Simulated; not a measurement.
# CuI, a composed functional: a self-consistent calculation at fixed positions

Program: an electronic-structure code (development build), plane waves with its own PAW datasets. The cell is a known structure type with other elements put in, then strained and with its atoms displaced. It was generated, and needn't be a real material.

## Input

Lengths are in Å, energies in eV and positions fractional. Keys for the starting density, mixing and convergence are left out.

```yaml
crystal:
  lattice:
    - [3.597429, 0.004008, 0.011938]
    - [0.004008, 3.597216, -0.004563]
    - [0.011938, -0.004563, 3.594919]
  atoms:
    - { symbol: Cu, position: [0.99602, 0.005932, 0.996902], spin: 1.0 }
    - { symbol: I, position: [0.50199, 0.498734, 0.517911] }
kpoints:
  mp_grid: { grid: [3, 3, 3], shift: [0, 0, 0] }
magnetization:
  spin_polarized: true
scf:
  occupations: { method: cold, width: 0.0194 }
hamiltonian:
  pseudopotentials: { kind: paw }
  xc: { preset: r2scan0, exx: 0.165 }
basis:
  ecutwfc: 500
```

## Result

The hybrid ran on the mesh above. Its free energy and density were then corrected to a 5×5×5 mesh, by adding the change that an r2SCAN run showed between the two meshes.

- Free energy: -14157.0717 eV per cell, -7078.5358 eV per atom (its zero depends on the PAW datasets)
- Valence electrons: 36
- k-points at the start of the run: 14
- Spin: collinear, with every site's spin moment under 0.01 μB

Electrons near each atom are the smooth valence density's integral over a sphere (radii in Å: Cu 1.40, I 1.40). The spheres may overlap, only waves up to 11 Å⁻¹ are summed, and the values aren't ionic charges.

| Atom | Electrons |
|---|---|
| Cu 1 | 17.91 |
| I 2 | 15.23 |

Long-wave Fourier components of the smooth valence density, as its integral over the cell times exp(-iG·r), in electrons:

| h k l | d, Å | Re | Im |
|---|---|---|---|
| 1 0 0 | 3.597 | 3.98 | 0.54 |
| 0 1 0 | 3.597 | 3.97 | -0.68 |
| 0 0 1 | 3.595 | 4.06 | 1.63 |
| 1 0 1 | 2.551 | 22.1 | -0.47 |
| 1 1 0 | 2.546 | 22.2 | -0.20 |
| 0 1 -1 | 2.546 | 22.1 | 0.26 |
| 1 -1 0 | 2.541 | 22.1 | 0.67 |
| 0 1 1 | 2.539 | 22.0 | -1.13 |
| 1 0 -1 | 2.534 | 22.0 | 0.93 |
| 1 -1 1 | 2.081 | 5.15 | 1.88 |
| 1 1 1 | 2.081 | 5.18 | 0.88 |
| 1 1 -1 | 2.075 | 5.17 | -1.11 |
| 1 -1 -1 | 2.069 | 5.15 | -0.11 |
| 2 0 0 | 1.799 | 16.1 | 0.39 |

This state isn't known to be the ground state.
